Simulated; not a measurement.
# Ca2I3, r2SCANh: a self-consistent calculation at fixed positions

Program: an electronic-structure code (development build), plane waves with its own PAW datasets. The cell is a crystal's, with a point defect. It was generated, and needn't be a real material.

## Input

Lengths are in Å, energies in eV and positions fractional. Keys for the starting density, mixing and convergence are left out.

```yaml
crystal:
  lattice:
    - [6.740558, 3.769542, 0.137355]
    - [-2.26033, 3.792886, -0.044376]
    - [0.141166, 0.001895, 6.831664]
  atoms:
    - { symbol: Ca, position: [0.006737, 0.022831, 0.003912] }
    - { symbol: Ca, position: [0.498942, 0.483054, 0.018436] }
    - { symbol: I, position: [0.676205, 0.970273, 0.244171] }
    - { symbol: I, position: [0.346452, 0.008621, 0.74771] }
    - { symbol: I, position: [0.833701, 0.501677, 0.748788] }
kpoints:
  mp_grid: { grid: [1, 3, 2], shift: [0, 0, 0] }
magnetization:
  spin_polarized: false
scf:
  occupations: { method: fermi_dirac }
hamiltonian:
  pseudopotentials: { kind: paw }
  xc: r2scanh
basis:
  ecutwfc: 500
```

## Result

The hybrid ran on the mesh above. Its free energy and density were then corrected to a 3×4×3 mesh, by adding the change that an r2SCAN run showed between the two meshes.

- Free energy: -26234.6317 eV per cell, -5246.9263 eV per atom (its zero depends on the PAW datasets)
- Valence electrons: 71
- k-points at the start of the run: 4
- Spin: not polarised

Electrons near each atom are the smooth valence density's integral over a sphere (radii in Å: Ca 1.40, I 1.40). The spheres may overlap, only waves up to 11 Å⁻¹ are summed, and the values aren't ionic charges.

| Atom | Electrons |
|---|---|
| Ca 1 | 8.32 |
| Ca 2 | 8.35 |
| I 3 | 15.19 |
| I 4 | 15.15 |
| I 5 | 15.15 |

Long-wave Fourier components of the smooth valence density, as its integral over the cell times exp(-iG·r), in electrons:

| h k l | d, Å | Re | Im |
|---|---|---|---|
| 1 0 0 | 7.716 | -7.99 | 14.1 |
| 0 0 1 | 6.827 | 17.1 | 14.0 |
| 1 0 1 | 5.205 | 11.7 | 6.20 |
| 1 0 -1 | 5.026 | -11.9 | -5.73 |
| 0 1 0 | 4.413 | 12.8 | 0.10 |
| 1 -1 0 | 3.876 | -2.66 | -9.27 |
| 2 0 0 | 3.858 | -4.58 | 11.7 |
| 1 1 0 | 3.787 | -8.03 | -10.7 |
| 0 1 -1 | 3.739 | -2.29 | 9.65 |
| 0 1 1 | 3.674 | 3.03 | -12.5 |
| 1 -1 1 | 3.422 | 42.3 | -8.57 |
| 0 0 2 | 3.414 | -21.4 | -2.90 |
| 2 0 1 | 3.411 | -17.4 | -4.51 |
| 1 -1 -1 | 3.321 | -17.6 | 9.54 |

This state isn't known to be the ground state.
